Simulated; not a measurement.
# LaB3Br, r2SCANh: a self-consistent calculation at fixed positions

Program: an electronic-structure code (development build), plane waves with its own PAW datasets. The cell is a crystal's, with a point defect. It was generated, and needn't be a real material.

## Input

Lengths are in Å, energies in eV and positions fractional. Keys for the starting density, mixing and convergence are left out.

```yaml
crystal:
  lattice:
    - [4.247516, -0.013879, 0.066968]
    - [0.282449, 4.201569, -0.114977]
    - [0.362054, 0.153676, 4.330091]
  atoms:
    - { symbol: La, position: [0.995154, 0.999673, 0.995837] }
    - { symbol: B, position: [0.499387, 0.490158, 0.508007] }
    - { symbol: Br, position: [0.575497, 0.576919, 0.12181] }
    - { symbol: B, position: [0.127078, 0.578025, 0.581252] }
    - { symbol: B, position: [0.570406, 0.124291, 0.574218] }
kpoints:
  mp_grid: { grid: [3, 3, 3], shift: [0, 0, 0] }
magnetization:
  spin_polarized: false
scf:
  occupations: { method: fermi_dirac }
hamiltonian:
  pseudopotentials: { kind: paw }
  xc: r2scanh
basis:
  ecutwfc: 500
```

## Result

The hybrid ran on the mesh above. Its free energy and density were then corrected to a 4×4×4 mesh, by adding the change that an r2SCAN run showed between the two meshes.

- Free energy: -9520.8027 eV per cell, -1904.1605 eV per atom (its zero depends on the PAW datasets)
- Valence electrons: 27
- k-points at the start of the run: 14
- Spin: not polarised

Electrons near each atom are the smooth valence density's integral over a sphere (radii in Å: La 1.40, B 1.15, Br 1.40). The spheres may overlap, only waves up to 11 Å⁻¹ are summed, and the values aren't ionic charges.

| Atom | Electrons |
|---|---|
| La 1 | 8.36 |
| B 2 | 3.74 |
| Br 3 | 6.73 |
| B 4 | 2.72 |
| B 5 | 2.73 |

Long-wave Fourier components of the smooth valence density, as its integral over the cell times exp(-iG·r), in electrons:

| h k l | d, Å | Re | Im |
|---|---|---|---|
| 0 0 1 | 4.327 | 3.87 | -0.75 |
| 1 0 0 | 4.219 | -0.06 | 1.69 |
| 0 1 0 | 4.204 | 0.06 | 1.52 |
| 1 0 1 | 3.181 | 5.44 | 3.45 |
| 1 1 0 | 3.075 | 6.45 | 0.66 |
| 0 1 1 | 3.026 | 4.79 | 3.07 |
| 0 1 -1 | 3.004 | 2.83 | -0.21 |
| 1 -1 0 | 2.889 | 5.24 | -0.03 |
| 1 0 -1 | 2.882 | 2.60 | -0.21 |
| 1 1 1 | 2.603 | 1.09 | -4.03 |
| 1 -1 1 | 2.475 | 4.50 | -1.87 |
| 1 1 -1 | 2.420 | 4.55 | -1.76 |
| 1 -1 -1 | 2.337 | 3.76 | 1.96 |
| 0 0 2 | 2.163 | 3.38 | -2.30 |

This state isn't known to be the ground state.
